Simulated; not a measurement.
# MgGe6, PBE: a self-consistent calculation at fixed positions

Program: an electronic-structure code (development build), plane waves with its own PAW datasets. The cell is a known structure type with other elements put in, then strained and with its atoms displaced. It was generated, and needn't be a real material.

## Input

Lengths are in Å, energies in eV and positions fractional. Keys for the starting density, mixing and convergence are left out.

```yaml
crystal:
  lattice:
    - [5.070912, 0.043996, 0.005519]
    - [0.043996, 5.090093, -0.040595]
    - [0.005519, -0.040595, 5.003287]
  atoms:
    - { symbol: Mg, position: [0.002044, 0.9974, 0.002311] }
    - { symbol: Ge, position: [0.491057, 0.507165, 0.22587] }
    - { symbol: Ge, position: [0.470388, 0.491683, 0.811591] }
    - { symbol: Ge, position: [0.208746, 0.504104, 0.49759] }
    - { symbol: Ge, position: [0.79776, 0.509666, 0.483814] }
    - { symbol: Ge, position: [0.482206, 0.205497, 0.510615] }
    - { symbol: Ge, position: [0.492327, 0.800397, 0.497446] }
kpoints:
  mp_grid: { grid: [4, 4, 4], shift: [0.5, 0.5, 0.5] }
magnetization:
  spin_polarized: false
scf:
  occupations: { method: fermi_dirac }
  lower_state_search: "off"
hamiltonian:
  pseudopotentials: { kind: paw }
  xc: pbe
basis:
  ecutwfc: 420
```

## Result

- Free energy: -27669.1346 eV per cell, -3952.7335 eV per atom (its zero depends on the PAW datasets)
- Energy extrapolated to zero smearing: -27669.0309 eV per cell
- Valence electrons: 94
- k-points at the start of the run: 32
- Spin: not polarised

Electrons near each atom are the smooth valence density's integral over a sphere (radii in Å: Mg 1.40, Ge 1.40). The spheres may overlap, only waves up to 11 Å⁻¹ are summed, and the values aren't ionic charges.

| Atom | Electrons |
|---|---|
| Mg 1 | 8.82 |
| Ge 2 | 15.14 |
| Ge 3 | 14.40 |
| Ge 4 | 15.03 |
| Ge 5 | 14.38 |
| Ge 6 | 14.67 |
| Ge 7 | 14.68 |

Long-wave Fourier components of the smooth valence density, as its integral over the cell times exp(-iG·r), in electrons:

| h k l | d, Å | Re | Im |
|---|---|---|---|
| 0 1 0 | 5.089 | -32.4 | 0.96 |
| 1 0 0 | 5.070 | -32.6 | -5.07 |
| 0 0 1 | 5.003 | -33.0 | -1.67 |
| 1 1 0 | 3.623 | 15.5 | 2.64 |
| 0 1 -1 | 3.597 | 15.0 | -2.78 |
| 1 0 1 | 3.565 | 19.5 | 0.74 |
| 1 -1 0 | 3.561 | 17.6 | 1.59 |
| 1 0 -1 | 3.557 | 15.1 | 1.12 |
| 0 1 1 | 3.539 | 18.8 | 1.09 |
| 1 1 -1 | 2.948 | 27.2 | 1.67 |
| 1 1 1 | 2.921 | 20.0 | 0.09 |
| 1 -1 1 | 2.919 | 21.5 | 0.42 |
| 1 -1 -1 | 2.884 | 21.8 | 1.44 |
| 0 2 0 | 2.545 | 27.1 | -0.64 |

This state isn't known to be the ground state.
